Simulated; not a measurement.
# Sr4Cr2N6, PBE: a self-consistent calculation at fixed positions

Program: an electronic-structure code (development build), plane waves with its own PAW datasets. The cell is disordered. It was generated, and needn't be a real material.

## Input

Lengths are in Å, energies in eV and positions fractional. Keys for the starting density, mixing and convergence are left out.

```yaml
crystal:
  lattice:
    - [5.628147, 0.551405, -0.210581]
    - [0.757811, 6.001237, -0.124626]
    - [-0.40969, -1.244041, 5.905861]
  atoms:
    - { symbol: Sr, position: [0.212785, 0.972969, 0.707332] }
    - { symbol: Sr, position: [0.774886, 0.734014, 0.75681] }
    - { symbol: Sr, position: [0.149985, 0.246779, 0.233819] }
    - { symbol: Sr, position: [0.601749, 0.823599, 0.259239] }
    - { symbol: Cr, position: [0.306599, 0.524344, 0.97084] }
    - { symbol: Cr, position: [0.526993, 0.276395, 0.618146] }
    - { symbol: "N", position: [0.016218, 0.788896, 0.13117] }
    - { symbol: "N", position: [0.013551, 0.660867, 0.418714] }
    - { symbol: "N", position: [0.886741, 0.321181, 0.760891] }
    - { symbol: "N", position: [0.791872, 0.069059, 0.084844] }
    - { symbol: "N", position: [0.32242, 0.61015, 0.375476] }
    - { symbol: "N", position: [0.13635, 0.380318, 0.652335] }
kpoints:
  mp_grid: { grid: [3, 3, 3], shift: [0.5, 0.0, 0.0] }
magnetization:
  spin_polarized: false
scf:
  occupations: { method: fermi_dirac }
  lower_state_search: "off"
hamiltonian:
  pseudopotentials: { kind: paw }
  xc: pbe
basis:
  ecutwfc: 420
```

## Result

- Free energy: -23225.6384 eV per cell, -1935.4699 eV per atom (its zero depends on the PAW datasets)
- Energy extrapolated to zero smearing: -23225.4644 eV per cell
- Valence electrons: 98
- k-points at the start of the run: 14
- Spin: not polarised

Electrons near each atom are the smooth valence density's integral over a sphere (radii in Å: Sr 1.40, Cr 1.40, N 1.02). The spheres may overlap, only waves up to 11 Å⁻¹ are summed, and the values aren't ionic charges.

| Atom | Electrons |
|---|---|
| Sr 1 | 8.24 |
| Sr 2 | 8.30 |
| Sr 3 | 8.27 |
| Sr 4 | 8.31 |
| Cr 5 | 13.26 |
| Cr 6 | 13.17 |
| N 7 | 4.54 |
| N 8 | 4.61 |
| N 9 | 4.61 |
| N 10 | 4.51 |
| N 11 | 4.61 |
| N 12 | 4.69 |

Long-wave Fourier components of the smooth valence density, as its integral over the cell times exp(-iG·r), in electrons:

| h k l | d, Å | Re | Im |
|---|---|---|---|
| 0 0 1 | 5.866 | -0.79 | 7.62 |
| 0 1 0 | 5.765 | -9.69 | -0.10 |
| 1 0 0 | 5.502 | -0.52 | -11.7 |
| 0 1 -1 | 4.632 | -12.6 | 11.1 |
| 1 1 0 | 4.450 | -3.01 | 17.0 |
| 1 0 -1 | 4.175 | 6.91 | 1.06 |
| 1 1 -1 | 4.006 | 5.47 | -0.22 |
| 1 0 1 | 3.869 | 2.53 | -5.55 |
| 0 1 1 | 3.735 | 8.74 | 1.85 |
| 1 -1 0 | 3.634 | 6.87 | 7.72 |
| 1 1 1 | 3.214 | 6.12 | 6.03 |
| 1 -1 1 | 3.211 | 19.2 | 15.8 |
| 1 -1 -1 | 2.980 | -9.67 | 16.9 |
| 0 0 2 | 2.933 | -9.18 | -10.8 |

This state isn't known to be the ground state.
